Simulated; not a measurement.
# MnAs, r2SCAN: a self-consistent calculation at fixed positions

Program: an electronic-structure code (development build), plane waves with its own PAW datasets. The cell is a known structure type with other elements put in, at an estimated volume. It was generated, and needn't be a real material.

## Input

Lengths are in Å, energies in eV and positions fractional. Keys for the starting density, mixing and convergence are left out.

```yaml
crystal:
  lattice:
    - [0.0, 2.88829882, 2.88829882]
    - [2.88829882, 0.0, 2.88829882]
    - [2.88829882, 2.88829882, 0.0]
  atoms:
    - { symbol: Mn, position: [0.0, 0.0, 0.0], spin: 4.5 }
    - { symbol: As, position: [0.25, 0.25, 0.25] }
kpoints:
  mp_grid: { grid: [5, 5, 5], shift: [0.0, 0.0, 0.0] }
magnetization:
  spin_polarized: true
scf:
  occupations: { method: fermi_dirac }
hamiltonian:
  pseudopotentials: { kind: paw }
  xc: r2scan
basis:
  ecutwfc: 500
```

## Result

- Free energy: -8768.9067 eV per cell, -4384.4533 eV per atom (its zero depends on the PAW datasets)
- Energy extrapolated to zero smearing: -8768.8940 eV per cell
- Valence electrons: 30
- k-points at the start of the run: 10
- Spin: collinear
- Total spin moment of the cell: about 4.0 μB

Electrons near each atom are the smooth valence density's integral over a sphere (radii in Å: Mn 1.40, As 1.40). The spheres may overlap, only waves up to 11 Å⁻¹ are summed, and the values aren't ionic charges. The spin moments are the program's own, from other spheres that don't overlap.

| Atom | Electrons | Spin moment, μB |
|---|---|---|
| Mn 1 | 14.08 | 3.98 |
| As 2 | 14.19 | -0.24 |

Long-wave Fourier components of the smooth valence density, as its integral over the cell times exp(-iG·r), in electrons:

| h k l | d, Å | Re | Im |
|---|---|---|---|
| 0 0 1 | 3.335 | 10.9 | -10.8 |
| 0 1 0 | 3.335 | 10.9 | -10.8 |
| 1 0 0 | 3.335 | 10.9 | -10.8 |
| 1 1 1 | 3.335 | 10.9 | 10.8 |
| 0 1 1 | 2.888 | 0.26 | 0.00 |
| 1 0 1 | 2.888 | 0.26 | 0.00 |
| 1 1 0 | 2.888 | 0.26 | 0.00 |
| 0 1 -1 | 2.042 | 15.0 | 0.00 |
| 1 0 -1 | 2.042 | 15.0 | 0.00 |
| 1 1 2 | 2.042 | 15.0 | 0.00 |
| 1 2 1 | 2.042 | 15.0 | 0.00 |
| 1 -1 0 | 2.042 | 15.0 | 0.00 |
| 2 1 1 | 2.042 | 15.0 | 0.00 |
| 0 1 2 | 1.742 | 6.44 | 6.07 |

This state isn't known to be the ground state.
